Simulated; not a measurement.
# Pd4Th4, r2SCAN0: a self-consistent calculation at fixed positions

Program: an electronic-structure code (development build), plane waves with its own PAW datasets. The cell is strained, with displaced atoms. It was generated, and needn't be a real material.

## Input

Lengths are in Å, energies in eV and positions fractional. Keys for the starting density, mixing and convergence are left out.

```yaml
crystal:
  lattice:
    - [7.261614, 0.020559, 0.025823]
    - [0.012964, 4.563998, -0.041875]
    - [0.02086, -0.053647, 5.910137]
  atoms:
    - { symbol: Pd, position: [0.030712, 0.240609, 0.618818] }
    - { symbol: Pd, position: [0.465056, 0.756153, 0.136582] }
    - { symbol: Pd, position: [0.521585, 0.233264, 0.896465] }
    - { symbol: Pd, position: [0.97442, 0.755972, 0.342245] }
    - { symbol: Th, position: [0.169906, 0.244831, 0.10772] }
    - { symbol: Th, position: [0.310259, 0.74698, 0.634893] }
    - { symbol: Th, position: [0.681835, 0.240855, 0.369066] }
    - { symbol: Th, position: [0.799343, 0.737202, 0.887445] }
kpoints:
  mp_grid: { grid: [2, 3, 2], shift: [0, 0, 0] }
magnetization:
  spin_polarized: false
scf:
  occupations: { method: gaussian, width: 0.1265 }
hamiltonian:
  pseudopotentials: { kind: paw }
  xc: r2scan0
basis:
  ecutwfc: 500
```

## Result

The hybrid ran on the mesh above. Its free energy and density were then corrected to a 3×4×3 mesh, by adding the change that an r2SCAN run showed between the two meshes.

- Free energy: -80909.2136 eV per cell, -10113.6517 eV per atom (its zero depends on the PAW datasets)
- Valence electrons: 120
- k-points at the start of the run: 8
- Spin: not polarised

Electrons near each atom are the smooth valence density's integral over a sphere (radii in Å: Pd 1.40, Th 1.40). The spheres may overlap, only waves up to 11 Å⁻¹ are summed, and the values aren't ionic charges.

| Atom | Electrons |
|---|---|
| Pd 1 | 17.51 |
| Pd 2 | 17.58 |
| Pd 3 | 17.59 |
| Pd 4 | 17.53 |
| Th 5 | 8.47 |
| Th 6 | 8.42 |
| Th 7 | 8.43 |
| Th 8 | 8.46 |

Long-wave Fourier components of the smooth valence density, as the integral over the cell of the density times exp(-iG·r), in electrons:

| h k l | d, Å | Re | Im |
|---|---|---|---|
| 1 0 0 | 7.261 | 0.07 | -1.35 |
| 0 0 1 | 5.909 | 4.42 | -4.60 |
| 1 0 1 | 4.599 | -30.4 | -0.31 |
| 1 0 -1 | 4.567 | -33.6 | 1.40 |
| 0 1 0 | 4.563 | 3.52 | 0.06 |
| 1 1 0 | 3.874 | -0.77 | -0.74 |
| 1 -1 0 | 3.854 | -0.83 | 0.35 |
| 0 1 -1 | 3.644 | -23.7 | 0.71 |
| 2 0 0 | 3.631 | 35.7 | -0.47 |
| 0 1 1 | 3.580 | 24.3 | 0.51 |
| 1 1 -1 | 3.257 | -10.1 | 4.34 |
| 1 -1 1 | 3.257 | 1.31 | -2.90 |
| 1 1 1 | 3.223 | -4.90 | 1.38 |
| 1 -1 -1 | 3.200 | 5.20 | -4.45 |

This state isn't known to be the ground state.
